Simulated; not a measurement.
# Ir2B2Na, PBE: a self-consistent calculation at fixed positions

Program: an electronic-structure code (development build), plane waves with its own PAW datasets. The cell is a known structure type with other elements put in, at an estimated volume. It was generated, and needn't be a real material.

## Input

Lengths are in Å, energies in eV and positions fractional. Keys for the starting density, mixing and convergence are left out.

```yaml
crystal:
  lattice:
    - [0.0, 3.060222, 0.0]
    - [3.060222, 0.0, 0.0]
    - [1.530111, 1.530111, -6.517236]
  atoms:
    - { symbol: Ir, position: [0.37347, 0.37347, 0.25306] }
    - { symbol: Ir, position: [0.62653, 0.62653, 0.74694] }
    - { symbol: B, position: [0.75, 0.25, 0.5] }
    - { symbol: B, position: [0.25, 0.75, 0.5] }
    - { symbol: Na, position: [0.0, 0.0, 0.0] }
kpoints:
  mp_grid: { grid: [6, 6, 3], shift: [0.5, 0.5, 0.0] }
magnetization:
  spin_polarized: false
scf:
  occupations: { method: fermi_dirac }
  lower_state_search: "off"
hamiltonian:
  pseudopotentials: { kind: paw }
  xc: pbe
basis:
  ecutwfc: 420
```

## Result

- Free energy: -25667.5814 eV per cell, -5133.5163 eV per atom (its zero depends on the PAW datasets)
- Energy extrapolated to zero smearing: -25667.5212 eV per cell
- Valence electrons: 49
- k-points at the start of the run: 33
- Spin: not polarised

Electrons near each atom are the smooth valence density's integral over a sphere (radii in Å: Ir 1.40, B 1.15, Na 1.40). The spheres may overlap, only waves up to 11 Å⁻¹ are summed, and the values aren't ionic charges.

| Atom | Electrons |
|---|---|
| Ir 1 | 16.12 |
| Ir 2 | 16.12 |
| B 3 | 2.97 |
| B 4 | 2.97 |
| Na 5 | 8.96 |

Long-wave Fourier components of the smooth valence density, as its integral over the cell times exp(-iG·r), in electrons:

| h k l | d, Å | Re | Im |
|---|---|---|---|
| 0 0 1 | 6.517 | 2.67 | 0.00 |
| 0 0 2 | 3.259 | -11.6 | 0.00 |
| 0 1 0 | 2.979 | -7.09 | 0.00 |
| 0 1 1 | 2.979 | -7.09 | 0.00 |
| 1 0 0 | 2.979 | -7.09 | 0.00 |
| 1 0 1 | 2.979 | -7.09 | 0.00 |
| 0 1 2 | 2.502 | 17.9 | 0.00 |
| 0 1 -1 | 2.502 | 17.9 | 0.00 |
| 1 0 2 | 2.502 | 17.9 | 0.00 |
| 1 0 -1 | 2.502 | 17.9 | 0.00 |
| 0 0 3 | 2.172 | 5.56 | 0.00 |
| 1 1 1 | 2.164 | 17.4 | 0.00 |
| 1 -1 0 | 2.164 | 17.4 | 0.00 |
| 1 1 0 | 2.054 | 6.14 | 0.00 |

This state isn't known to be the ground state.
